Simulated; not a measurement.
# Al2N2LuFe2O4, PBE +U: a self-consistent calculation at fixed positions

Program: an electronic-structure code (development build), plane waves with its own PAW datasets. The cell is a stack of two films. It was generated, and needn't be a real material.

## Input

Lengths are in Å, energies in eV and positions fractional. Keys for the starting density, mixing and convergence are left out.

```yaml
crystal:
  lattice:
    - [3.240844, -0.114947, -0.06428]
    - [-1.719969, 2.828528, 0.021046]
    - [-0.284133, -0.056627, 14.67259]
  atoms:
    - { symbol: Al, position: [0.942773, 0.727578, 0.096933] }
    - { symbol: Al, position: [0.267753, 0.394995, 0.250281] }
    - { symbol: "N", position: [0.947776, 0.746455, 0.215697] }
    - { symbol: "N", position: [0.268208, 0.383692, 0.058303] }
    - { symbol: Lu, position: [0.737275, 0.296382, 0.954734] }
    - { symbol: Fe, position: [0.057474, 0.959083, 0.724762] }
    - { symbol: Fe, position: [0.730591, 0.295001, 0.538002] }
    - { symbol: O, position: [0.04653, 0.946109, 0.557802] }
    - { symbol: O, position: [0.727495, 0.282337, 0.706671] }
    - { symbol: O, position: [0.058239, 0.959164, 0.877945] }
    - { symbol: O, position: [0.72153, 0.295653, 0.391831] }
kpoints:
  mp_grid: { grid: [7, 6, 2], shift: [0.5, 0.5, 0.0] }
magnetization:
  spin_polarized: true
scf:
  occupations: { method: fermi_dirac }
hamiltonian:
  pseudopotentials: { kind: paw }
  xc: pbe
  hubbard:
    projectors: all-electron-ortho-atomic
    sites: [{ species: Fe, l: d, u: 5.52, j: 0.79 }]
basis:
  ecutwfc: 420
```

## Result

- Free energy: -27803.6989 eV per cell, -2527.6090 eV per atom (its zero depends on the PAW datasets)
- Energy extrapolated to zero smearing: -27803.6518 eV per cell
- Valence electrons: 97
- k-points at the start of the run: 42
- Spin: collinear
- Total spin moment of the cell: about -1.5 μB

Electrons near each atom are the smooth valence density's integral over a sphere (radii in Å: Al 1.40, N 1.02, Lu 1.40, Fe 1.40, O 0.95). The spheres may overlap, only waves up to 11 Å⁻¹ are summed, and the values aren't ionic charges. The spin moments are the program's own, from other spheres that don't overlap.

| Atom | Electrons | Spin moment, μB |
|---|---|---|
| Al 1 | 3.85 | 0.00 |
| Al 2 | 2.65 | 0.00 |
| N 3 | 5.19 | 0.00 |
| N 4 | 5.13 | 0.00 |
| Lu 5 | 23.56 | 0.00 |
| Fe 6 | 16.05 | 3.13 |
| Fe 7 | 15.86 | -3.66 |
| O 8 | 5.82 | -0.27 |
| O 9 | 5.81 | 0.05 |
| O 10 | 5.72 | 0.01 |
| O 11 | 5.37 | -0.63 |

Long-wave Fourier components of the smooth valence density, as its integral over the cell times exp(-iG·r), in electrons:

| h k l | d, Å | Re | Im |
|---|---|---|---|
| 0 0 1 | 14.664 | 6.17 | 23.3 |
| 0 0 2 | 7.332 | 17.0 | -1.55 |
| 0 0 3 | 4.888 | 9.25 | 12.4 |
| 0 0 4 | 3.666 | 21.6 | 15.2 |
| 0 0 5 | 2.933 | -9.88 | 33.0 |
| 1 -1 0 | 2.882 | -13.5 | -26.8 |
| 1 -1 -1 | 2.845 | -10.2 | 0.76 |
| 1 -1 1 | 2.812 | 8.76 | 4.93 |
| 0 1 0 | 2.766 | 6.10 | -27.6 |
| 0 1 -1 | 2.723 | -12.1 | -16.4 |
| 0 1 1 | 2.713 | 1.57 | 10.6 |
| 1 -1 -2 | 2.710 | -24.6 | 9.17 |
| 1 0 0 | 2.708 | 17.2 | 26.1 |
| 1 0 -1 | 2.681 | 2.32 | -11.1 |

This state isn't known to be the ground state.
